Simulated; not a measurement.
# Mn2S2, r2SCANh: a self-consistent calculation at fixed positions

Program: an electronic-structure code (development build), plane waves with its own PAW datasets. The cell is strained, with displaced atoms. It was generated, and needn't be a real material.

## Input

Lengths are in Å, energies in eV and positions fractional. Keys for the starting density, mixing and convergence are left out.

```yaml
crystal:
  lattice:
    - [-2.871754, 0.003358, 2.806975]
    - [2.816791, 0.021528, 2.752013]
    - [0.01817, 5.740046, 0.024886]
  atoms:
    - { symbol: Mn, position: [0.042013, 0.995763, 0.982575], spin: 4.5 }
    - { symbol: Mn, position: [0.532618, 0.508961, 0.515904], spin: -4.5 }
    - { symbol: S, position: [0.978399, 0.560132, 0.2536] }
    - { symbol: S, position: [0.499382, 0.980155, 0.757992] }
kpoints:
  mp_grid: { grid: [5, 5, 3], shift: [0, 0, 0] }
magnetization:
  spin_polarized: true
scf:
  occupations: { method: fermi_dirac }
hamiltonian:
  pseudopotentials: { kind: paw }
  xc: r2scanh
basis:
  ecutwfc: 500
```

## Result

- Free energy: -9622.6825 eV per cell, -2405.6706 eV per atom (its zero depends on the PAW datasets)
- Energy extrapolated to zero smearing: -9622.6825 eV per cell
- Valence electrons: 42
- k-points at the start of the run: 38
- Spin: collinear
- Total spin moment of the cell: about 0.0 μB

Electrons near each atom are the smooth valence density's integral over a sphere (radii in Å: Mn 1.40, S 1.32). The spheres may overlap, only waves up to 11 Å⁻¹ are summed, and the values aren't ionic charges. The spin moments are the program's own, from other spheres that don't overlap.

| Atom | Electrons | Spin moment, μB |
|---|---|---|
| Mn 1 | 14.09 | 4.12 |
| Mn 2 | 14.02 | -4.21 |
| S 3 | 5.46 | 0.01 |
| S 4 | 5.57 | 0.00 |

Long-wave Fourier components of the smooth valence density, as its integral over the cell times exp(-iG·r), in electrons:

| h k l | d, Å | Re | Im |
|---|---|---|---|
| 0 0 1 | 5.740 | 0.12 | 2.70 |
| 1 0 0 | 4.015 | -0.20 | -0.16 |
| 0 1 0 | 3.937 | 0.27 | 2.91 |
| 1 0 1 | 3.293 | 21.2 | -11.2 |
| 1 0 -1 | 3.287 | 20.1 | 1.12 |
| 0 1 1 | 3.263 | 22.3 | 5.70 |
| 0 1 -1 | 3.230 | 20.8 | -6.25 |
| 0 0 2 | 2.870 | 14.8 | 0.54 |
| 1 -1 0 | 2.844 | 15.0 | -5.28 |
| 1 1 0 | 2.779 | 14.6 | -4.63 |
| 1 -1 -1 | 2.555 | 0.36 | -2.92 |
| 1 -1 1 | 2.542 | -1.07 | 0.38 |
| 1 1 1 | 2.510 | 1.16 | 2.03 |
| 1 1 -1 | 2.493 | -1.14 | -1.59 |

This state isn't known to be the ground state.
